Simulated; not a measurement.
# Ag2F8Au2, r2SCAN: a self-consistent calculation at fixed positions

Program: an electronic-structure code (development build), plane waves with its own PAW datasets. The cell is strained, with displaced atoms. It was generated, and needn't be a real material.

## Input

Lengths are in Å, energies in eV and positions fractional. Keys for the starting density, mixing and convergence are left out.

```yaml
crystal:
  lattice:
    - [-0.093726, 5.952231, 0.063198]
    - [5.758364, -0.093726, -0.06106]
    - [2.889344, 2.870231, -5.553382]
  atoms:
    - { symbol: Ag, position: [0.274137, 0.22432, 0.50136] }
    - { symbol: Ag, position: [0.757068, 0.733288, 0.506115] }
    - { symbol: F, position: [0.532801, 0.057433, 0.214785] }
    - { symbol: F, position: [0.047958, 0.209421, 0.221087] }
    - { symbol: F, position: [0.199765, 0.714389, 0.227743] }
    - { symbol: F, position: [0.702475, 0.54788, 0.245385] }
    - { symbol: F, position: [0.958794, 0.782525, 0.761076] }
    - { symbol: F, position: [0.456494, 0.924921, 0.766697] }
    - { symbol: F, position: [0.275939, 0.453205, 0.758323] }
    - { symbol: F, position: [0.78852, 0.258191, 0.76132] }
    - { symbol: Au, position: [0.502504, 0.999286, 0.997191] }
    - { symbol: Au, position: [0.033418, 0.507545, 0.983716] }
kpoints:
  mp_grid: { grid: [4, 4, 3], shift: [0.5, 0.5, 0.5] }
magnetization:
  spin_polarized: false
scf:
  occupations: { method: fermi_dirac }
  lower_state_search: "off"
hamiltonian:
  pseudopotentials: { kind: paw }
  xc: r2scan
basis:
  ecutwfc: 500
```

## Result

- Free energy: -48003.2608 eV per cell, -4000.2717 eV per atom (its zero depends on the PAW datasets)
- Energy extrapolated to zero smearing: -48003.2607 eV per cell
- Valence electrons: 132
- k-points at the start of the run: 24
- Spin: not polarised

Electrons near each atom are the smooth valence density's integral over a sphere (radii in Å: Ag 1.40, F 0.96, Au 1.40). The spheres may overlap, only waves up to 11 Å⁻¹ are summed, and the values aren't ionic charges.

| Atom | Electrons |
|---|---|
| Ag 1 | 17.69 |
| Ag 2 | 17.69 |
| F 3 | 6.87 |
| F 4 | 6.77 |
| F 5 | 6.71 |
| F 6 | 6.64 |
| F 7 | 6.74 |
| F 8 | 6.74 |
| F 9 | 6.79 |
| F 10 | 6.78 |
| Au 11 | 18.87 |
| Au 12 | 18.50 |

Long-wave Fourier components of the smooth valence density, as the integral over the cell of the density times exp(-iG·r), in electrons:

| h k l | d, Å | Re | Im |
|---|---|---|---|
| 0 0 1 | 5.553 | 4.52 | 2.89 |
| 1 0 0 | 5.290 | -1.61 | -3.58 |
| 1 0 1 | 5.199 | 0.63 | -2.01 |
| 0 1 1 | 5.153 | -0.90 | -0.46 |
| 0 1 0 | 5.068 | 1.53 | 1.59 |
| 1 -1 0 | 4.204 | -11.3 | -3.32 |
| 1 1 1 | 4.072 | -10.8 | 2.80 |
| 1 -1 -1 | 3.400 | -50.1 | 11.2 |
| 1 -1 1 | 3.305 | -56.4 | 6.96 |
| 1 1 2 | 3.284 | -52.5 | 0.86 |
| 1 1 0 | 3.284 | -51.1 | 2.69 |
| 1 0 -1 | 3.173 | 1.30 | -4.53 |
| 0 1 2 | 3.143 | 0.26 | -3.61 |
| 1 0 2 | 3.114 | -2.50 | 0.02 |

This state isn't known to be the ground state.
